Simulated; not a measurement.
# VCe, PBEsol: a self-consistent calculation at fixed positions

Program: an electronic-structure code (development build), plane waves with its own PAW datasets. The cell is a known structure type with other elements put in, at an estimated volume. It was generated, and needn't be a real material.

## Input

Lengths are in Å, energies in eV and positions fractional. Keys for the starting density, mixing and convergence are left out.

```yaml
crystal:
  lattice:
    - [3.465577, 0.0, 0.0]
    - [0.0, 3.465577, 0.0]
    - [0.0, 0.0, 3.679821]
  atoms:
    - { symbol: V, position: [0.5, 0.5, 0.5] }
    - { symbol: Ce, position: [0.0, 0.0, 0.0] }
kpoints:
  mp_grid: { grid: [5, 5, 5], shift: [0.0, 0.0, 0.5] }
magnetization:
  spin_polarized: false
scf:
  occupations: { method: fermi_dirac }
  lower_state_search: "off"
hamiltonian:
  pseudopotentials: { kind: paw }
  xc: pbesol
basis:
  ecutwfc: 420
```

## Result

- Free energy: -9368.9247 eV per cell, -4684.4624 eV per atom (its zero depends on the PAW datasets)
- Energy extrapolated to zero smearing: -9368.8020 eV per cell
- Valence electrons: 25
- k-points at the start of the run: 18
- Spin: not polarised

Electrons near each atom are the smooth valence density's integral over a sphere (radii in Å: V 1.40, Ce 1.40). The spheres may overlap, only waves up to 11 Å⁻¹ are summed, and the values aren't ionic charges.

| Atom | Electrons |
|---|---|
| V 1 | 12.01 |
| Ce 2 | 9.53 |

Long-wave Fourier components of the smooth valence density, as its integral over the cell times exp(-iG·r), in electrons:

| h k l | d, Å | Re | Im |
|---|---|---|---|
| 0 0 1 | 3.680 | -3.33 | 0.00 |
| 0 1 0 | 3.466 | -3.47 | 0.00 |
| 1 0 0 | 3.466 | -3.47 | 0.00 |
| 0 1 1 | 2.523 | 10.4 | 0.00 |
| 0 1 -1 | 2.523 | 10.4 | 0.00 |
| 1 0 1 | 2.523 | 10.4 | 0.00 |
| 1 0 -1 | 2.523 | 10.4 | 0.00 |
| 1 1 0 | 2.450 | 9.96 | 0.00 |
| 1 -1 0 | 2.450 | 9.96 | 0.00 |
| 1 1 1 | 2.040 | -4.15 | 0.00 |
| 1 1 -1 | 2.040 | -4.15 | 0.00 |
| 1 -1 1 | 2.040 | -4.15 | 0.00 |
| 1 -1 -1 | 2.040 | -4.15 | 0.00 |
| 0 0 2 | 1.840 | 6.03 | 0.00 |

This state isn't known to be the ground state.
